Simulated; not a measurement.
# Al4Cu2Mg2, r2SCAN: a self-consistent calculation at fixed positions

Program: an electronic-structure code (development build), plane waves with its own PAW datasets. The cell is a slab in vacuum. It was generated, and needn't be a real material.

## Input

Lengths are in Å, energies in eV and positions fractional. Keys for the starting density, mixing and convergence are left out.

```yaml
crystal:
  lattice:
    - [5.042164, 0.0, 0.0]
    - [1.69424, 8.169017, 0.0]
    - [0.0, 0.0, 12.137678]
  atoms:
    - { symbol: Al, position: [0.360204, 0.065885, 0.149095] }
    - { symbol: Al, position: [0.804215, 0.490428, 0.10285] }
    - { symbol: Al, position: [0.849572, 0.209239, 0.173005] }
    - { symbol: Al, position: [0.474165, 0.755787, 0.248371] }
    - { symbol: Cu, position: [0.47547, 0.793372, 0.035287], spin: 1.0 }
    - { symbol: Cu, position: [0.563248, 0.252451, 0.010852], spin: 1.0 }
    - { symbol: Mg, position: [0.971083, 0.838181, 0.117542] }
    - { symbol: Mg, position: [0.341144, 0.399916, 0.221127] }
kpoints:
  mp_grid: { grid: [4, 3, 1], shift: [0.0, 0.5, 0.0] }
magnetization:
  spin_polarized: true
scf:
  occupations: { method: fermi_dirac }
hamiltonian:
  pseudopotentials: { kind: paw }
  xc: r2scan
basis:
  ecutwfc: 500
```

## Result

- Free energy: -19270.2694 eV per cell, -2408.7837 eV per atom (its zero depends on the PAW datasets)
- Energy extrapolated to zero smearing: -19270.2013 eV per cell
- Valence electrons: 70
- k-points at the start of the run: 7
- Spin: collinear, with every site's spin moment under 0.01 μB

Electrons near each atom are the smooth valence density's integral over a sphere (radii in Å: Al 1.40, Cu 1.40, Mg 1.40). The spheres may overlap, only waves up to 11 Å⁻¹ are summed, and the values aren't ionic charges.

| Atom | Electrons |
|---|---|
| Al 1 | 1.96 |
| Al 2 | 1.86 |
| Al 3 | 2.06 |
| Al 4 | 1.77 |
| Cu 5 | 18.29 |
| Cu 6 | 18.24 |
| Mg 7 | 8.78 |
| Mg 8 | 8.79 |

Long-wave Fourier components of the smooth valence density, as its integral over the cell times exp(-iG·r), in electrons:

| h k l | d, Å | Re | Im |
|---|---|---|---|
| 0 0 1 | 12.138 | 50.8 | -30.4 |
| 0 1 0 | 8.169 | 2.53 | 0.70 |
| 0 1 1 | 6.777 | 8.30 | 4.10 |
| 0 1 -1 | 6.777 | 4.28 | 0.01 |
| 0 0 2 | 6.069 | 22.8 | -27.8 |
| 1 0 0 | 4.937 | -29.9 | -0.22 |
| 0 1 2 | 4.872 | 17.6 | -1.40 |
| 0 1 -2 | 4.872 | 1.44 | 6.74 |
| 1 1 0 | 4.665 | 7.19 | 10.4 |
| 1 0 1 | 4.573 | -31.3 | 9.54 |
| 1 0 -1 | 4.573 | -21.0 | -0.14 |
| 1 1 1 | 4.355 | 13.8 | 2.74 |
| 1 1 -1 | 4.355 | -0.96 | 6.13 |
| 0 2 0 | 4.085 | -31.4 | 22.2 |

This state isn't known to be the ground state.
